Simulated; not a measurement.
# Sb9Cu3Hf6, PBE: a self-consistent calculation at fixed positions

Program: an electronic-structure code (development build), plane waves with its own PAW datasets. The cell is a slab in vacuum. It was generated, and needn't be a real material.

## Input

Lengths are in Å, energies in eV and positions fractional. Keys for the starting density, mixing and convergence are left out.

```yaml
crystal:
  lattice:
    - [3.981798, 0.0, 0.0]
    - [0.064542, 3.860645, 0.0]
    - [0.0, 0.0, 36.404567]
  atoms:
    - { symbol: Sb, position: [0.527942, 0.422998, 0.117764] }
    - { symbol: Sb, position: [0.541145, 0.196151, 0.354654] }
    - { symbol: Sb, position: [0.61375, 0.093718, 0.598741] }
    - { symbol: Cu, position: [0.009589, 0.925795, 0.124799] }
    - { symbol: Cu, position: [0.04805, 0.772178, 0.358532] }
    - { symbol: Cu, position: [0.113021, 0.600272, 0.595124] }
    - { symbol: Hf, position: [0.026391, 0.429395, 0.053606] }
    - { symbol: Hf, position: [0.064359, 0.310576, 0.295933] }
    - { symbol: Hf, position: [0.133342, 0.152514, 0.534936] }
    - { symbol: Hf, position: [0.522064, 0.863878, 0.180801] }
    - { symbol: Hf, position: [0.560834, 0.730566, 0.421615] }
    - { symbol: Hf, position: [0.592223, 0.567422, 0.660931] }
    - { symbol: Sb, position: [0.072882, 0.385353, 0.206356] }
    - { symbol: Sb, position: [0.043947, 0.216417, 0.451704] }
    - { symbol: Sb, position: [0.118365, 0.043447, 0.685858] }
    - { symbol: Sb, position: [0.490937, 0.988587, 0.027316] }
    - { symbol: Sb, position: [0.574789, 0.858774, 0.271173] }
    - { symbol: Sb, position: [0.59011, 0.69677, 0.510143] }
kpoints:
  mp_grid: { grid: [5, 5, 1], shift: [0.5, 0.0, 0.0] }
magnetization:
  spin_polarized: false
scf:
  occupations: { method: fermi_dirac }
  lower_state_search: "off"
hamiltonian:
  pseudopotentials: { kind: paw }
  xc: pbe
basis:
  ecutwfc: 420
```

## Result

- Free energy: -172567.4918 eV per cell, -9587.0829 eV per atom (its zero depends on the PAW datasets)
- Energy extrapolated to zero smearing: -172567.3268 eV per cell
- Valence electrons: 348
- k-points at the start of the run: 13
- Spin: not polarised

Electrons near each atom are the smooth valence density's integral over a sphere (radii in Å: Sb 1.40, Cu 1.40, Hf 1.40). The spheres may overlap, only waves up to 11 Å⁻¹ are summed, and the values aren't ionic charges.

| Atom | Electrons |
|---|---|
| Sb 1 | 13.21 |
| Sb 2 | 13.27 |
| Sb 3 | 13.21 |
| Cu 4 | 18.49 |
| Cu 5 | 18.55 |
| Cu 6 | 18.50 |
| Hf 7 | 23.86 |
| Hf 8 | 23.97 |
| Hf 9 | 23.98 |
| Hf 10 | 23.96 |
| Hf 11 | 23.83 |
| Hf 12 | 23.89 |
| Sb 13 | 13.25 |
| Sb 14 | 13.23 |
| Sb 15 | 13.24 |
| Sb 16 | 13.25 |
| Sb 17 | 13.27 |
| Sb 18 | 13.28 |

Long-wave Fourier components of the smooth valence density, as its integral over the cell times exp(-iG·r), in electrons:

| h k l | d, Å | Re | Im |
|---|---|---|---|
| 0 0 1 | 36.405 | -76.6 | -93.7 |
| 0 0 2 | 18.202 | 17.3 | -79.4 |
| 0 0 3 | 12.135 | 25.3 | -9.95 |
| 0 0 4 | 9.101 | -36.3 | -17.1 |
| 0 0 5 | 7.281 | -5.28 | -14.2 |
| 0 0 6 | 6.067 | 25.2 | -17.3 |
| 0 0 7 | 5.201 | 10.2 | -7.86 |
| 0 0 8 | 4.551 | -37.6 | -45.8 |
| 0 0 9 | 4.045 | 0.46 | -1.16 |
| 1 0 0 | 3.981 | 9.31 | -14.6 |
| 1 0 1 | 3.958 | 1.09 | -3.97 |
| 1 0 -1 | 3.958 | 5.50 | 13.5 |
| 1 0 2 | 3.889 | 1.89 | -5.87 |
| 1 0 -2 | 3.889 | 12.6 | -5.92 |

This state isn't known to be the ground state.
